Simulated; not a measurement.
# La2Pd2K2O6, revPBE: a self-consistent calculation at fixed positions

Program: an electronic-structure code (development build), plane waves with its own PAW datasets. The cell is strained, with displaced atoms. It was generated, and needn't be a real material.

## Input

Lengths are in Å, energies in eV and positions fractional. Keys for the starting density, mixing and convergence are left out.

```yaml
crystal:
  lattice:
    - [-0.002329, 3.884009, 0.03089]
    - [6.555351, -1.945928, -0.164664]
    - [2.119177, -0.056741, -7.077426]
  atoms:
    - { symbol: La, position: [0.686195, 0.3195, 0.905167] }
    - { symbol: La, position: [0.303584, 0.701579, 0.070713] }
    - { symbol: Pd, position: [0.966782, 0.008212, 0.249974] }
    - { symbol: Pd, position: [0.981824, 0.937768, 0.756682] }
    - { symbol: K, position: [0.341015, 0.724745, 0.575107] }
    - { symbol: K, position: [0.605982, 0.281697, 0.444481] }
    - { symbol: O, position: [0.79028, 0.651152, 0.856934] }
    - { symbol: O, position: [0.196357, 0.316607, 0.135738] }
    - { symbol: O, position: [0.501079, 0.014829, 0.785821] }
    - { symbol: O, position: [0.443899, 0.013782, 0.20904] }
    - { symbol: O, position: [0.12208, 0.267405, 0.728789] }
    - { symbol: O, position: [0.819453, 0.693809, 0.284687] }
kpoints:
  mp_grid: { grid: [5, 3, 3], shift: [0.0, 0.5, 0.0] }
magnetization:
  spin_polarized: false
scf:
  occupations: { method: fermi_dirac }
  lower_state_search: "off"
hamiltonian:
  pseudopotentials: { kind: paw }
  xc: revpbe
basis:
  ecutwfc: 420
```

## Result

- Free energy: -32969.5354 eV per cell, -2747.4613 eV per atom (its zero depends on the PAW datasets)
- Energy extrapolated to zero smearing: -32969.5248 eV per cell
- Valence electrons: 112
- k-points at the start of the run: 23
- Spin: not polarised

Electrons near each atom are the smooth valence density's integral over a sphere (radii in Å: La 1.40, Pd 1.40, K 1.40, O 0.95). The spheres may overlap, only waves up to 11 Å⁻¹ are summed, and the values aren't ionic charges.

| Atom | Electrons |
|---|---|
| La 1 | 8.49 |
| La 2 | 8.32 |
| Pd 3 | 17.92 |
| Pd 4 | 18.01 |
| K 5 | 7.96 |
| K 6 | 7.94 |
| O 7 | 5.88 |
| O 8 | 5.69 |
| O 9 | 5.71 |
| O 10 | 5.75 |
| O 11 | 5.65 |
| O 12 | 5.66 |

Long-wave Fourier components of the smooth valence density, as its integral over the cell times exp(-iG·r), in electrons:

| h k l | d, Å | Re | Im |
|---|---|---|---|
| 0 0 1 | 7.027 | 9.76 | 2.27 |
| 0 1 0 | 6.236 | 25.2 | 3.70 |
| 0 1 1 | 5.600 | -4.18 | -1.34 |
| 0 1 -1 | 4.081 | 0.60 | 1.29 |
| 1 0 0 | 3.712 | 13.3 | 2.36 |
| 1 -1 0 | 3.704 | 14.5 | -4.98 |
| 0 1 2 | 3.568 | -29.3 | -4.36 |
| 0 0 2 | 3.513 | -32.3 | 1.36 |
| 1 -1 -1 | 3.431 | -2.15 | 2.72 |
| 1 0 1 | 3.391 | 1.85 | 0.41 |
| 0 2 1 | 3.245 | -5.08 | -3.94 |
| 1 0 -1 | 3.183 | 3.79 | -1.28 |
| 1 -1 1 | 3.141 | 4.33 | -1.90 |
| 0 2 0 | 3.118 | 0.42 | 4.02 |

This state isn't known to be the ground state.
